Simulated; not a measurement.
# Au4La2, a composed functional: a self-consistent calculation at fixed positions

Program: an electronic-structure code (development build), plane waves with its own PAW datasets. The cell is a known structure type with other elements put in, then strained and with its atoms displaced. It was generated, and needn't be a real material.

## Input

Lengths are in Å, energies in eV and positions fractional. Keys for the starting density, mixing and convergence are left out.

```yaml
crystal:
  lattice:
    - [0.143449, 4.225273, 4.079978]
    - [4.102705, 0.137929, 4.085498]
    - [4.065359, 4.193448, 0.175274]
  atoms:
    - { symbol: Au, position: [0.609793, 0.614524, 0.673254] }
    - { symbol: Au, position: [0.1876, 0.589967, 0.63388] }
    - { symbol: Au, position: [0.668001, 0.5514, 0.117741] }
    - { symbol: Au, position: [0.611352, 0.154082, 0.614874] }
    - { symbol: La, position: [0.987147, 0.007601, 0.019693] }
    - { symbol: La, position: [0.293343, 0.272274, 0.185715] }
kpoints:
  mp_grid: { grid: [4, 4, 4], shift: [0.5, 0.0, 0.5] }
magnetization:
  spin_polarized: false
scf:
  occupations: { method: methfessel_paxton, width: 0.0156 }
  lower_state_search: "off"
hamiltonian:
  pseudopotentials: { kind: paw }
  xc: { exchange: r2scan, correlation: pbe }
basis:
  ecutwfc: 500
```

## Result

- Free energy: -65176.4222 eV per cell, -10862.7370 eV per atom (its zero depends on the PAW datasets)
- Energy extrapolated to zero smearing: -65176.4222 eV per cell
- Valence electrons: 98
- k-points at the start of the run: 32
- Spin: not polarised

Electrons near each atom are the smooth valence density's integral over a sphere (radii in Å: Au 1.40, La 1.40). The spheres may overlap, only waves up to 11 Å⁻¹ are summed, and the values aren't ionic charges.

| Atom | Electrons |
|---|---|
| Au 1 | 18.04 |
| Au 2 | 18.08 |
| Au 3 | 18.09 |
| Au 4 | 18.10 |
| La 5 | 8.27 |
| La 6 | 8.32 |

Long-wave Fourier components of the smooth valence density, as its integral over the cell times exp(-iG·r), in electrons:

| h k l | d, Å | Re | Im |
|---|---|---|---|
| 1 1 1 | 4.850 | -13.3 | -16.5 |
| 0 1 0 | 4.639 | -24.6 | 3.48 |
| 1 0 0 | 4.624 | -20.4 | 12.9 |
| 0 0 1 | 4.576 | -8.05 | 17.8 |
| 1 0 1 | 4.137 | 8.81 | -2.41 |
| 0 1 1 | 4.008 | -6.29 | -3.92 |
| 1 1 0 | 3.990 | 9.40 | 2.77 |
| 2 1 1 | 2.932 | 9.41 | 6.35 |
| 1 1 2 | 2.915 | 8.24 | -0.51 |
| 1 2 1 | 2.893 | 4.80 | 9.42 |
| 1 -1 0 | 2.844 | 6.47 | -3.67 |
| 0 1 -1 | 2.815 | 6.60 | 3.58 |
| 1 0 -1 | 2.767 | 6.20 | 10.0 |
| 2 1 2 | 2.537 | 7.77 | -22.8 |

This state isn't known to be the ground state.
